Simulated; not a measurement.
# F6PtMn, PBE: a self-consistent calculation at fixed positions

Program: an electronic-structure code (development build), plane waves with its own PAW datasets. The cell matches entry 1536610 of the Crystallography Open Database, at 1.033 times its volume per atom.

## Input

Lengths are in Å, energies in eV and positions fractional. Keys for the starting density, mixing and convergence are left out.

```yaml
crystal:
  lattice:
    - [5.144936, 0.0, 0.0]
    - [-2.572468, 4.455646, 0.0]
    - [0.0, -2.970427, 4.794524]
  atoms:
    - { symbol: F, position: [0.239, 0.888, 0.76] }
    - { symbol: F, position: [0.872, 0.111, 0.76] }
    - { symbol: F, position: [0.649, 0.521, 0.76] }
    - { symbol: F, position: [0.761, 0.112, 0.24] }
    - { symbol: F, position: [0.128, 0.889, 0.24] }
    - { symbol: F, position: [0.351, 0.479, 0.24] }
    - { symbol: Pt, position: [0.0, 0.0, 0.0] }
    - { symbol: Mn, position: [0.5, 0.0, 0.5] }
kpoints:
  mp_grid: { grid: [4, 5, 4], shift: [0.0, 0.0, 0.0] }
magnetization:
  spin_polarized: false
scf:
  occupations: { method: methfessel_paxton, width: 0.1628 }
  lower_state_search: "off"
hamiltonian:
  pseudopotentials: { kind: paw }
  xc: pbe
basis:
  ecutwfc: 420
```

## Result

- Free energy: -21266.3307 eV per cell, -2658.2913 eV per atom (its zero depends on the PAW datasets)
- Energy extrapolated to zero smearing: -21266.3195 eV per cell
- Valence electrons: 75
- k-points at the start of the run: 42
- Spin: not polarised

Electrons near each atom are the smooth valence density's integral over a sphere (radii in Å: F 0.96, Pt 1.40, Mn 1.40). The spheres may overlap, only waves up to 11 Å⁻¹ are summed, and the values aren't ionic charges.

| Atom | Electrons |
|---|---|
| F 1 | 6.73 |
| F 2 | 6.73 |
| F 3 | 6.73 |
| F 4 | 6.73 |
| F 5 | 6.73 |
| F 6 | 6.73 |
| Pt 7 | 17.80 |
| Mn 8 | 14.28 |

Long-wave Fourier components of the smooth valence density, as its integral over the cell times exp(-iG·r), in electrons:

| h k l | d, Å | Re | Im |
|---|---|---|---|
| 0 0 1 | 4.795 | 4.07 | 0.00 |
| 0 1 -1 | 4.256 | 3.49 | 0.00 |
| 1 0 0 | 4.256 | 3.49 | 0.00 |
| 1 -1 0 | 4.256 | 3.49 | 0.00 |
| 0 1 0 | 3.788 | 30.4 | 0.00 |
| 1 0 -1 | 3.788 | 30.4 | 0.00 |
| 1 -1 1 | 3.788 | 30.4 | 0.00 |
| 0 1 -2 | 2.798 | 14.4 | 0.00 |
| 1 0 1 | 2.798 | 14.4 | 0.00 |
| 1 -1 -1 | 2.798 | 14.4 | 0.00 |
| 1 1 -1 | 2.572 | 5.13 | 0.00 |
| 1 -2 1 | 2.572 | 5.13 | 0.00 |
| 2 -1 0 | 2.572 | 5.13 | 0.00 |
| 0 1 1 | 2.417 | -1.41 | 0.00 |

This state isn't known to be the ground state.
